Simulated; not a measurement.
# Ni4Zn4Sn4, a composed functional: a self-consistent calculation at fixed positions

Program: an electronic-structure code (development build), plane waves with its own PAW datasets. The cell is a known structure type with other elements put in, at an estimated volume. It was generated, and needn't be a real material.

## Input

Lengths are in Å, energies in eV and positions fractional. Keys for the starting density, mixing and convergence are left out.

```yaml
crystal:
  lattice:
    - [6.580302, 0.0, 0.0]
    - [0.0, 4.117655, 0.0]
    - [0.0, 0.0, 7.078375]
  atoms:
    - { symbol: Ni, position: [0.199, 0.25, 0.09] }
    - { symbol: Ni, position: [0.301, 0.75, 0.59] }
    - { symbol: Ni, position: [0.699, 0.25, 0.41] }
    - { symbol: Ni, position: [0.801, 0.75, 0.91] }
    - { symbol: Zn, position: [0.0, 0.25, 0.7] }
    - { symbol: Zn, position: [0.5, 0.75, 0.2] }
    - { symbol: Zn, position: [0.5, 0.25, 0.8] }
    - { symbol: Zn, position: [0.0, 0.75, 0.3] }
    - { symbol: Sn, position: [0.301, 0.25, 0.41] }
    - { symbol: Sn, position: [0.199, 0.75, 0.91] }
    - { symbol: Sn, position: [0.801, 0.25, 0.09] }
    - { symbol: Sn, position: [0.699, 0.75, 0.59] }
kpoints:
  mp_grid: { grid: [3, 5, 3], shift: [0.5, 0.5, 0.0] }
magnetization:
  spin_polarized: false
scf:
  occupations: { method: fermi_dirac, width: 0.1441 }
  lower_state_search: "off"
hamiltonian:
  pseudopotentials: { kind: paw }
  xc: { exchange: r2scan, correlation: pbe }
basis:
  ecutwfc: 500
```

## Result

- Free energy: -60829.9534 eV per cell, -5069.1628 eV per atom (its zero depends on the PAW datasets)
- Energy extrapolated to zero smearing: -60829.8175 eV per cell
- Valence electrons: 176
- k-points at the start of the run: 12
- Spin: not polarised

Electrons near each atom are the smooth valence density's integral over a sphere (radii in Å: Ni 1.38, Zn 1.40, Sn 1.40). The spheres may overlap, only waves up to 11 Å⁻¹ are summed, and the values aren't ionic charges.

| Atom | Electrons |
|---|---|
| Ni 1 | 17.94 |
| Ni 2 | 17.94 |
| Ni 3 | 17.94 |
| Ni 4 | 17.94 |
| Zn 5 | 11.14 |
| Zn 6 | 11.14 |
| Zn 7 | 11.14 |
| Zn 8 | 11.14 |
| Sn 9 | 12.54 |
| Sn 10 | 12.54 |
| Sn 11 | 12.54 |
| Sn 12 | 12.54 |

Long-wave Fourier components of the smooth valence density, as its integral over the cell times exp(-iG·r), in electrons:

| h k l | d, Å | Re | Im |
|---|---|---|---|
| 1 0 1 | 4.819 | 16.1 | 0.00 |
| 1 0 -1 | 4.819 | 16.1 | 0.00 |
| 0 1 1 | 3.559 | -16.6 | 0.00 |
| 0 1 -1 | 3.559 | 16.6 | 0.00 |
| 0 0 2 | 3.539 | 11.2 | 0.00 |
| 2 0 0 | 3.290 | -38.7 | 0.00 |
| 1 1 1 | 3.131 | -17.7 | 0.00 |
| 1 1 -1 | 3.131 | -17.7 | 0.00 |
| 1 -1 1 | 3.131 | 17.7 | 0.00 |
| 1 -1 -1 | 3.131 | 17.7 | 0.00 |
| 1 0 2 | 3.117 | -19.0 | 0.00 |
| 1 0 -2 | 3.117 | 19.0 | 0.00 |
| 2 0 1 | 2.984 | -7.10 | 0.00 |
| 2 0 -1 | 2.984 | 7.10 | 0.00 |

This state isn't known to be the ground state.
